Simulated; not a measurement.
# Se6In6, PBE: a self-consistent calculation at fixed positions

Program: an electronic-structure code (development build), plane waves with its own PAW datasets. The cell is a slab in vacuum. It was generated, and needn't be a real material.

## Input

Lengths are in Å, energies in eV and positions fractional. Keys for the starting density, mixing and convergence are left out.

```yaml
crystal:
  lattice:
    - [8.517896, 0.0, 0.0]
    - [0.072046, -4.039214, 0.0]
    - [0.0, 0.0, 22.802971]
  atoms:
    - { symbol: Se, position: [0.79904, 0.208792, 0.116115] }
    - { symbol: Se, position: [0.715501, 0.609848, 0.265188] }
    - { symbol: Se, position: [0.65263, 0.133128, 0.409202] }
    - { symbol: Se, position: [0.472163, 0.771589, 0.032984] }
    - { symbol: Se, position: [0.385155, 0.133965, 0.171308] }
    - { symbol: Se, position: [0.32283, 0.69915, 0.329577] }
    - { symbol: In, position: [0.953099, 0.739231, 0.078805] }
    - { symbol: In, position: [0.92069, 0.16722, 0.226035] }
    - { symbol: In, position: [0.791865, 0.742607, 0.36628] }
    - { symbol: In, position: [0.287845, 0.694157, 0.111046] }
    - { symbol: In, position: [0.21324, 0.265531, 0.26728] }
    - { symbol: In, position: [0.14835, 0.653502, 0.403475] }
kpoints:
  mp_grid: { grid: [2, 5, 1], shift: [0.0, 0.5, 0.0] }
magnetization:
  spin_polarized: false
scf:
  occupations: { method: fermi_dirac }
  lower_state_search: "off"
hamiltonian:
  pseudopotentials: { kind: paw }
  xc: pbe
basis:
  ecutwfc: 420
```

## Result

- Free energy: -66400.3207 eV per cell, -5533.3601 eV per atom (its zero depends on the PAW datasets)
- Energy extrapolated to zero smearing: -66400.2231 eV per cell
- Valence electrons: 174
- k-points at the start of the run: 6
- Spin: not polarised

Electrons near each atom are the smooth valence density's integral over a sphere (radii in Å: Se 1.40, In 1.40). The spheres may overlap, only waves up to 11 Å⁻¹ are summed, and the values aren't ionic charges.

| Atom | Electrons |
|---|---|
| Se 1 | 15.04 |
| Se 2 | 15.00 |
| Se 3 | 15.16 |
| Se 4 | 14.86 |
| Se 5 | 15.05 |
| Se 6 | 15.26 |
| In 7 | 11.47 |
| In 8 | 11.44 |
| In 9 | 11.72 |
| In 10 | 11.62 |
| In 11 | 11.53 |
| In 12 | 11.54 |

Long-wave Fourier components of the smooth valence density, as its integral over the cell times exp(-iG·r), in electrons:

| h k l | d, Å | Re | Im |
|---|---|---|---|
| 0 0 1 | 22.803 | 15.0 | -123 |
| 0 0 2 | 11.402 | -21.6 | -4.17 |
| 1 0 0 | 8.517 | -8.64 | 3.42 |
| 1 0 1 | 7.978 | -3.32 | -4.69 |
| 1 0 -1 | 7.978 | -5.94 | -6.59 |
| 0 0 3 | 7.601 | 16.0 | -37.3 |
| 1 0 2 | 6.823 | -12.7 | 0.99 |
| 1 0 -2 | 6.823 | -3.90 | 6.37 |
| 0 0 4 | 5.701 | -26.3 | -15.3 |
| 1 0 3 | 5.671 | -2.40 | 1.79 |
| 1 0 -3 | 5.671 | -15.6 | -4.87 |
| 1 0 4 | 4.737 | -8.83 | -1.24 |
| 1 0 -4 | 4.737 | 1.86 | -0.55 |
| 0 0 5 | 4.561 | 1.18 | -10.5 |

This state isn't known to be the ground state.
